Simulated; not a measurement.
# Re2Ga2Si2, PBE: a self-consistent calculation at fixed positions

Program: an electronic-structure code (development build), plane waves with its own PAW datasets. The cell matches entry 4345680 of the Crystallography Open Database, at 1.000 times its volume per atom.

## Input

Lengths are in Å, energies in eV and positions fractional. Keys for the starting density, mixing and convergence are left out.

```yaml
crystal:
  lattice:
    - [3.194637, 0.0, 0.0]
    - [0.0, 3.194637, 0.0]
    - [0.0, 0.0, 8.055101]
  atoms:
    - { symbol: Re, position: [0.75, 0.75, 0.73063] }
    - { symbol: Re, position: [0.25, 0.25, 0.26937] }
    - { symbol: Ga, position: [0.25, 0.25, 0.9146] }
    - { symbol: Ga, position: [0.75, 0.75, 0.0854] }
    - { symbol: Si, position: [0.75, 0.75, 0.4152] }
    - { symbol: Si, position: [0.25, 0.25, 0.5848] }
kpoints:
  mp_grid: { grid: [6, 6, 3], shift: [0.0, 0.0, 0.5] }
magnetization:
  spin_polarized: false
scf:
  occupations: { method: gaussian, width: 0.12 }
  lower_state_search: "off"
hamiltonian:
  pseudopotentials: { kind: paw }
  xc: pbe
basis:
  ecutwfc: 420
```

## Result

- Free energy: -30575.5321 eV per cell, -5095.9220 eV per atom (its zero depends on the PAW datasets)
- Energy extrapolated to zero smearing: -30575.5319 eV per cell
- Valence electrons: 64
- k-points at the start of the run: 20
- Spin: not polarised

Electrons near each atom are the smooth valence density's integral over a sphere (radii in Å: Re 1.40, Ga 1.40, Si 1.40). The spheres may overlap, only waves up to 11 Å⁻¹ are summed, and the values aren't ionic charges.

| Atom | Electrons |
|---|---|
| Re 1 | 13.92 |
| Re 2 | 13.92 |
| Ga 3 | 12.44 |
| Ga 4 | 12.44 |
| Si 5 | 3.97 |
| Si 6 | 3.97 |

Long-wave Fourier components of the smooth valence density, as its integral over the cell times exp(-iG·r), in electrons:

| h k l | d, Å | Re | Im |
|---|---|---|---|
| 0 0 1 | 8.055 | 11.9 | 0.00 |
| 0 0 2 | 4.028 | -8.70 | 0.00 |
| 0 1 1 | 2.970 | -5.95 | 0.00 |
| 0 1 -1 | 2.970 | 5.95 | 0.00 |
| 1 0 1 | 2.970 | -5.95 | 0.00 |
| 1 0 -1 | 2.970 | 5.95 | 0.00 |
| 0 0 3 | 2.685 | 4.65 | 0.00 |
| 0 1 2 | 2.503 | 16.6 | 0.00 |
| 0 1 -2 | 2.503 | -16.6 | 0.00 |
| 1 0 2 | 2.503 | 16.6 | 0.00 |
| 1 0 -2 | 2.503 | -16.6 | 0.00 |
| 1 1 0 | 2.259 | -27.0 | 0.00 |
| 1 -1 0 | 2.259 | 27.0 | 0.00 |
| 1 1 1 | 2.175 | -11.0 | 0.00 |

This state isn't known to be the ground state.
